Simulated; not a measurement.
# Al2CdTe4, r2SCAN: a self-consistent calculation at fixed positions

Program: an electronic-structure code (development build), plane waves with its own PAW datasets. The cell is a known structure type with other elements put in, at an estimated volume. It was generated, and needn't be a real material.

## Input

Lengths are in Å, energies in eV and positions fractional. Keys for the starting density, mixing and convergence are left out.

```yaml
crystal:
  lattice:
    - [0.0, 6.117313, 0.0]
    - [6.117313, 0.0, 0.0]
    - [3.058656, 3.058656, -6.230022]
  atoms:
    - { symbol: Al, position: [0.5, 0.5, 0.0] }
    - { symbol: Cd, position: [0.0, 0.0, 0.0] }
    - { symbol: Al, position: [0.75, 0.25, 0.5] }
    - { symbol: Te, position: [0.375, 0.375, 0.75] }
    - { symbol: Te, position: [0.625, 0.125, 0.25] }
    - { symbol: Te, position: [0.875, 0.875, 0.75] }
    - { symbol: Te, position: [0.125, 0.625, 0.25] }
kpoints:
  mp_grid: { grid: [4, 4, 3], shift: [0.5, 0.5, 0.5] }
magnetization:
  spin_polarized: false
scf:
  occupations: { method: fermi_dirac }
  lower_state_search: "off"
hamiltonian:
  pseudopotentials: { kind: paw }
  xc: r2scan
basis:
  ecutwfc: 500
```

## Result

- Free energy: -37331.8481 eV per cell, -5333.1212 eV per atom (its zero depends on the PAW datasets)
- Energy extrapolated to zero smearing: -37331.8481 eV per cell
- Valence electrons: 90
- k-points at the start of the run: 24
- Spin: not polarised

Electrons near each atom are the smooth valence density's integral over a sphere (radii in Å: Al 1.40, Cd 1.40, Te 1.40). The spheres may overlap, only waves up to 11 Å⁻¹ are summed, and the values aren't ionic charges.

| Atom | Electrons |
|---|---|
| Al 1 | 1.96 |
| Cd 2 | 18.93 |
| Al 3 | 1.96 |
| Te 4 | 14.23 |
| Te 5 | 14.23 |
| Te 6 | 14.23 |
| Te 7 | 14.23 |

Long-wave Fourier components of the smooth valence density, as its integral over the cell times exp(-iG·r), in electrons:

| h k l | d, Å | Re | Im |
|---|---|---|---|
| 0 0 1 | 6.230 | 17.9 | 0.00 |
| 0 1 1 | 5.491 | 15.7 | 1.64 |
| 1 0 1 | 5.491 | 15.7 | -1.64 |
| 0 1 0 | 5.491 | 15.7 | -1.64 |
| 1 0 0 | 5.491 | 15.7 | 1.64 |
| 1 1 1 | 4.326 | 16.0 | 0.00 |
| 1 -1 0 | 4.326 | 16.0 | 0.00 |
| 1 1 0 | 3.553 | 16.5 | 43.1 |
| 1 1 2 | 3.553 | 16.5 | -43.1 |
| 1 -1 1 | 3.553 | 16.5 | 43.1 |
| 1 -1 -1 | 3.553 | 16.5 | -43.1 |
| 1 0 2 | 3.436 | 13.9 | 0.56 |
| 0 1 2 | 3.436 | 13.9 | -0.56 |
| 0 1 -1 | 3.436 | 13.9 | 0.56 |

This state isn't known to be the ground state.
